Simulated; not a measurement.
# Ag2Cu4O6, r2SCAN: a self-consistent calculation at fixed positions

Program: an electronic-structure code (development build), plane waves with its own PAW datasets. The cell is a known structure type with other elements put in, then strained and with its atoms displaced. It was generated, and needn't be a real material.

## Input

Lengths are in Å, energies in eV and positions fractional. Keys for the starting density, mixing and convergence are left out.

```yaml
crystal:
  lattice:
    - [3.993173, -0.00014, 0.000595]
    - [-0.000326, 9.332263, 0.000224]
    - [0.000474, 7.7e-05, 3.185219]
  atoms:
    - { symbol: Ag, position: [0.242838, 0.244729, 0.36199] }
    - { symbol: Ag, position: [0.765065, 0.756574, 0.647107] }
    - { symbol: Cu, position: [0.763952, 0.089703, 0.812796] }
    - { symbol: Cu, position: [0.757675, 0.419224, 0.821351] }
    - { symbol: Cu, position: [0.252246, 0.907065, 0.185231] }
    - { symbol: Cu, position: [0.241836, 0.59713, 0.203403] }
    - { symbol: O, position: [0.756754, 0.251052, 0.438989] }
    - { symbol: O, position: [0.258749, 0.756412, 0.535587] }
    - { symbol: O, position: [0.236252, 0.080346, 0.861919] }
    - { symbol: O, position: [0.255026, 0.406107, 0.872948] }
    - { symbol: O, position: [0.743103, 0.903799, 0.133431] }
    - { symbol: O, position: [0.769607, 0.598338, 0.112561] }
kpoints:
  mp_grid: { grid: [5, 2, 6], shift: [0.5, 0.0, 0.5] }
magnetization:
  spin_polarized: false
scf:
  occupations: { method: fermi_dirac, width: 0.1248 }
  lower_state_search: "off"
hamiltonian:
  pseudopotentials: { kind: paw }
  xc: r2scan
basis:
  ecutwfc: 500
```

## Result

- Free energy: -45131.7317 eV per cell, -3760.9776 eV per atom (its zero depends on the PAW datasets)
- Energy extrapolated to zero smearing: -45131.5734 eV per cell
- Valence electrons: 150
- k-points at the start of the run: 30
- Spin: not polarised

Electrons near each atom are the smooth valence density's integral over a sphere (radii in Å: Ag 1.40, Cu 1.40, O 0.95). The spheres may overlap, only waves up to 11 Å⁻¹ are summed, and the values aren't ionic charges.

| Atom | Electrons |
|---|---|
| Ag 1 | 18.53 |
| Ag 2 | 18.65 |
| Cu 3 | 19.02 |
| Cu 4 | 18.97 |
| Cu 5 | 19.37 |
| Cu 6 | 19.12 |
| O 7 | 5.76 |
| O 8 | 5.85 |
| O 9 | 5.72 |
| O 10 | 5.68 |
| O 11 | 5.73 |
| O 12 | 5.72 |

Long-wave Fourier components of the smooth valence density, as its integral over the cell times exp(-iG·r), in electrons:

| h k l | d, Å | Re | Im |
|---|---|---|---|
| 0 1 0 | 9.332 | 1.59 | 2.51 |
| 0 2 0 | 4.666 | -5.19 | -0.11 |
| 1 0 0 | 3.993 | 5.46 | -0.15 |
| 1 -1 0 | 3.671 | -4.69 | -0.56 |
| 1 1 0 | 3.671 | 3.80 | -1.40 |
| 0 0 1 | 3.185 | 9.96 | -0.59 |
| 0 3 0 | 3.111 | -3.33 | -0.79 |
| 1 -2 0 | 3.034 | 0.38 | 4.79 |
| 1 2 0 | 3.034 | -1.07 | -0.35 |
| 0 1 1 | 3.014 | 12.9 | 0.69 |
| 0 1 -1 | 3.014 | -14.0 | 0.12 |
| 0 2 1 | 2.631 | 34.1 | 4.67 |
| 0 2 -1 | 2.631 | 35.9 | -2.41 |
| 1 0 1 | 2.490 | -51.9 | 4.24 |

This state isn't known to be the ground state.
